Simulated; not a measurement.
# OH2, a composed functional: a self-consistent calculation at fixed positions

Program: an electronic-structure code (development build), plane waves with its own PAW datasets. The system is an isolated atom, molecule or cluster in a periodic box.

## Input

Lengths are in Å, energies in eV and positions fractional. Keys for the starting density, mixing and convergence are left out.

```yaml
crystal:
  lattice:
    - [10.020192, 0.0, 0.0]
    - [0.0, 10.066381, 0.0]
    - [0.0, 0.0, 9.185897]
  atoms:
    - { symbol: O, position: [0.54292464, 0.463982835, 0.487368013] }
    - { symbol: H, position: [0.553210928, 0.555260995, 0.512631987] }
    - { symbol: H, position: [0.446789072, 0.444739005, 0.503113136] }
kpoints:
  mp_grid: { grid: [1, 1, 1], shift: [0.0, 0.0, 0.0] }
magnetization:
  spin_polarized: false
scf:
  occupations: { method: fermi_dirac }
  lower_state_search: "off"
hamiltonian:
  pseudopotentials: { kind: paw }
  xc:
    exchange: { pbe: { weight: 1.0, kappa: 0.522, mu: 0.125 } }
    correlation: lda
basis:
  ecutwfc: 420
```

## Result

- Free energy: -599.0750 eV per cell, -199.6917 eV per atom (its zero depends on the PAW datasets)
- Energy extrapolated to zero smearing: -599.0750 eV per cell
- Valence electrons: 8
- k-points at the start of the run: 1
- Spin: not polarised

Electrons near each atom are the smooth valence density's integral over a sphere (radii in Å: O 0.95, H 0.66). The spheres may overlap, only waves up to 11 Å⁻¹ are summed, and the values aren't ionic charges.

| Atom | Electrons |
|---|---|
| O 1 | 5.94 |
| H 2 | 1.09 |
| H 3 | 0.98 |

Long-wave Fourier components of the smooth valence density, as its integral over the cell times exp(-iG·r), in electrons:

| h k l | d, Å | Re | Im |
|---|---|---|---|
| 0 1 0 | 10.066 | -7.49 | -1.44 |
| 1 0 0 | 10.020 | -7.42 | 1.71 |
| 0 0 1 | 9.186 | -7.61 | -0.44 |
| 1 1 0 | 7.102 | 7.22 | -0.27 |
| 1 -1 0 | 7.102 | 6.70 | -2.94 |
| 0 1 1 | 6.785 | 7.03 | 1.79 |
| 0 1 -1 | 6.785 | 7.24 | 0.95 |
| 1 0 1 | 6.771 | 7.18 | -1.21 |
| 1 0 -1 | 6.771 | 6.96 | -2.03 |
| 1 1 1 | 5.618 | -6.88 | -0.17 |
| 1 1 -1 | 5.618 | -6.87 | 0.67 |
| 1 -1 1 | 5.618 | -6.59 | 2.44 |
| 1 -1 -1 | 5.618 | -6.18 | 3.16 |
| 0 2 0 | 5.033 | 6.14 | 2.52 |

This state isn't known to be the ground state.
